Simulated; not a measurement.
# Tl2, a composed functional: a self-consistent calculation at fixed positions

Program: an electronic-structure code (development build), plane waves with its own PAW datasets. The cell matches entry 1540304 of the Crystallography Open Database, at 1.050 times its volume per atom.

## Input

Lengths are in Å, energies in eV and positions fractional. Keys for the starting density, mixing and convergence are left out.

```yaml
crystal:
  lattice:
    - [3.50616036, 0.0, 0.0]
    - [-1.75308018, 3.03642269, 0.0]
    - [0.0, 0.0, 5.60410377]
  atoms:
    - { symbol: Tl, position: [0.3333, 0.6667, 0.25] }
    - { symbol: Tl, position: [0.6666, 0.3333, 0.75] }
kpoints:
  mp_grid: { grid: [6, 6, 3], shift: [0.0, 0.0, 0.5] }
magnetization:
  spin_polarized: false
scf:
  occupations: { method: fermi_dirac }
  lower_state_search: "off"
hamiltonian:
  pseudopotentials: { kind: paw }
  xc: { exchange: pbe, correlation: pbe }
basis:
  ecutwfc: 420
```

## Result

- Free energy: -22888.3679 eV per cell, -11444.1839 eV per atom (its zero depends on the PAW datasets)
- Energy extrapolated to zero smearing: -22888.3569 eV per cell
- Valence electrons: 26
- k-points at the start of the run: 26
- Spin: not polarised

Electrons near each atom are the smooth valence density's integral over a sphere (radii in Å: Tl 1.40). The spheres may overlap, only waves up to 11 Å⁻¹ are summed, and the values aren't ionic charges.

| Atom | Electrons |
|---|---|
| Tl 1 | 11.23 |
| Tl 2 | 11.23 |

Long-wave Fourier components of the smooth valence density, as its integral over the cell times exp(-iG·r), in electrons:

| h k l | d, Å | Re | Im |
|---|---|---|---|
| 1 0 0 | 3.036 | -6.99 | 0.00 |
| 1 -1 0 | 3.036 | -6.99 | 0.00 |
| 0 1 0 | 3.036 | -6.99 | 0.00 |
| 0 0 2 | 2.802 | -12.7 | 0.00 |
| 1 0 1 | 2.670 | -10.4 | 0.00 |
| 1 0 -1 | 2.670 | 10.4 | 0.00 |
| 1 -1 1 | 2.670 | 10.4 | 0.00 |
| 1 -1 -1 | 2.670 | -10.4 | 0.00 |
| 0 1 1 | 2.670 | 10.4 | 0.00 |
| 0 1 -1 | 2.670 | -10.4 | 0.00 |
| 1 0 2 | 2.059 | 4.03 | 0.00 |
| 1 0 -2 | 2.059 | 4.03 | 0.00 |
| 1 -1 2 | 2.059 | 4.03 | 0.00 |
| 1 -1 -2 | 2.059 | 4.03 | 0.00 |

This state isn't known to be the ground state.
